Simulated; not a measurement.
# O4Sc2Rb2, r2SCAN: a self-consistent calculation at fixed positions

Program: an electronic-structure code (development build), plane waves with its own PAW datasets. The cell matches entry 1528203 of the Crystallography Open Database, at 1.050 times its volume per atom.

## Input

Lengths are in Å, energies in eV and positions fractional. Keys for the starting density, mixing and convergence are left out.

```yaml
crystal:
  lattice:
    - [3.304188, 0.0, 0.0]
    - [-1.652094, 2.861512, 0.0]
    - [0.0, 0.0, 12.995186]
  atoms:
    - { symbol: O, position: [0.3333, 0.6667, 0.0837] }
    - { symbol: O, position: [0.6666, 0.3333, 0.5837] }
    - { symbol: O, position: [0.3333, 0.6667, 0.4163] }
    - { symbol: O, position: [0.6667, 0.3334, 0.9163] }
    - { symbol: Sc, position: [0.0, 0.0, 0.0] }
    - { symbol: Sc, position: [0.0, 0.0, 0.5] }
    - { symbol: Rb, position: [0.6667, 0.3333, 0.25] }
    - { symbol: Rb, position: [0.3334, 0.6667, 0.75] }
kpoints:
  mp_grid: { grid: [6, 6, 2], shift: [0.0, 0.0, 0.5] }
magnetization:
  spin_polarized: false
scf:
  occupations: { method: fermi_dirac }
  lower_state_search: "off"
hamiltonian:
  pseudopotentials: { kind: paw }
  xc: r2scan
basis:
  ecutwfc: 500
```

## Result

- Free energy: -13124.5245 eV per cell, -1640.5656 eV per atom (its zero depends on the PAW datasets)
- Energy extrapolated to zero smearing: -13124.5245 eV per cell
- Valence electrons: 64
- k-points at the start of the run: 36
- Spin: not polarised

Electrons near each atom are the smooth valence density's integral over a sphere (radii in Å: O 0.95, Sc 1.40, Rb 1.40). The spheres may overlap, only waves up to 11 Å⁻¹ are summed, and the values aren't ionic charges.

| Atom | Electrons |
|---|---|
| O 1 | 5.70 |
| O 2 | 5.70 |
| O 3 | 5.70 |
| O 4 | 5.70 |
| Sc 5 | 9.72 |
| Sc 6 | 9.72 |
| Rb 7 | 7.54 |
| Rb 8 | 7.54 |

Long-wave Fourier components of the smooth valence density, as the integral over the cell of the density times exp(-iG·r), in electrons:

| h k l | d, Å | Re | Im |
|---|---|---|---|
| 0 0 2 | 6.498 | 15.7 | 0.00 |
| 0 0 4 | 3.249 | 12.5 | 0.00 |
| 0 1 0 | 2.861 | -0.92 | 0.00 |
| 1 0 0 | 2.861 | -0.92 | 0.00 |
| 1 -1 0 | 2.861 | -0.92 | 0.00 |
| 0 1 1 | 2.795 | 1.07 | 0.00 |
| 0 1 -1 | 2.795 | -1.07 | 0.00 |
| 1 0 1 | 2.795 | -1.07 | 0.00 |
| 1 0 -1 | 2.795 | 1.07 | 0.00 |
| 1 -1 1 | 2.795 | 1.07 | 0.00 |
| 1 -1 -1 | 2.795 | -1.07 | 0.00 |
| 0 1 2 | 2.619 | 10.5 | 0.00 |
| 0 1 -2 | 2.619 | 10.5 | 0.00 |
| 1 0 2 | 2.619 | 10.5 | 0.00 |

This state isn't known to be the ground state.
